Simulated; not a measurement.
# Ga2Se6La2, PBE: a self-consistent calculation at fixed positions

Program: an electronic-structure code (development build), plane waves with its own PAW datasets. The cell is a known structure type with other elements put in, at an estimated volume. It was generated, and needn't be a real material.

## Input

Lengths are in Å, energies in eV and positions fractional. Keys for the starting density, mixing and convergence are left out.

```yaml
crystal:
  lattice:
    - [3.390484, 1.9575, 5.477722]
    - [-3.390484, 1.9575, 5.477722]
    - [0.0, -3.914988, 5.477722]
  atoms:
    - { symbol: Ga, position: [0.0, 0.0, 0.0] }
    - { symbol: Ga, position: [0.5, 0.5, 0.5] }
    - { symbol: Se, position: [0.8048, 0.6952, 0.25] }
    - { symbol: Se, position: [0.25, 0.8048, 0.6952] }
    - { symbol: Se, position: [0.6952, 0.25, 0.8048] }
    - { symbol: Se, position: [0.1952, 0.3048, 0.75] }
    - { symbol: Se, position: [0.75, 0.1952, 0.3048] }
    - { symbol: Se, position: [0.3048, 0.75, 0.1952] }
    - { symbol: La, position: [0.25, 0.25, 0.25] }
    - { symbol: La, position: [0.75, 0.75, 0.75] }
kpoints:
  mp_grid: { grid: [3, 3, 3], shift: [0.0, 0.0, 0.0] }
magnetization:
  spin_polarized: false
scf:
  occupations: { method: fermi_dirac, width: 0.032 }
  lower_state_search: "off"
hamiltonian:
  pseudopotentials: { kind: paw }
  xc: pbe
total_charge: -1
basis:
  ecutwfc: 420
```

## Result

- Free energy: -52877.7414 eV per cell, -5287.7741 eV per atom (its zero depends on the PAW datasets)
- Energy extrapolated to zero smearing: -52877.7370 eV per cell
- Valence electrons: 145
- k-points at the start of the run: 6
- Spin: not polarised

Electrons near each atom are the smooth valence density's integral over a sphere (radii in Å: Ga 1.40, Se 1.40, La 1.40). The spheres may overlap, only waves up to 11 Å⁻¹ are summed, and the values aren't ionic charges.

| Atom | Electrons |
|---|---|
| Ga 1 | 12.61 |
| Ga 2 | 12.61 |
| Se 3 | 15.29 |
| Se 4 | 15.29 |
| Se 5 | 15.29 |
| Se 6 | 15.29 |
| Se 7 | 15.29 |
| Se 8 | 15.29 |
| La 9 | 8.16 |
| La 10 | 8.16 |

Long-wave Fourier components of the smooth valence density, as its integral over the cell times exp(-iG·r), in electrons:

| h k l | d, Å | Re | Im |
|---|---|---|---|
| 1 0 1 | 4.778 | 32.0 | 0.00 |
| 0 1 1 | 4.778 | 32.0 | 0.00 |
| 1 1 0 | 4.778 | 32.0 | 0.00 |
| 0 1 -1 | 3.390 | 2.58 | 0.00 |
| 1 0 -1 | 3.390 | 2.58 | 0.00 |
| 1 -1 0 | 3.390 | 2.58 | 0.00 |
| 1 1 2 | 3.366 | 7.93 | 0.00 |
| 2 1 1 | 3.366 | 7.93 | 0.00 |
| 1 2 1 | 3.366 | 7.93 | 0.00 |
| 1 0 2 | 2.883 | -28.1 | 0.00 |
| 2 0 1 | 2.883 | 28.1 | 0.00 |
| 2 1 0 | 2.883 | -28.1 | 0.00 |
| 0 1 2 | 2.883 | 28.1 | 0.00 |
| 0 2 1 | 2.883 | -28.1 | 0.00 |

This state isn't known to be the ground state.
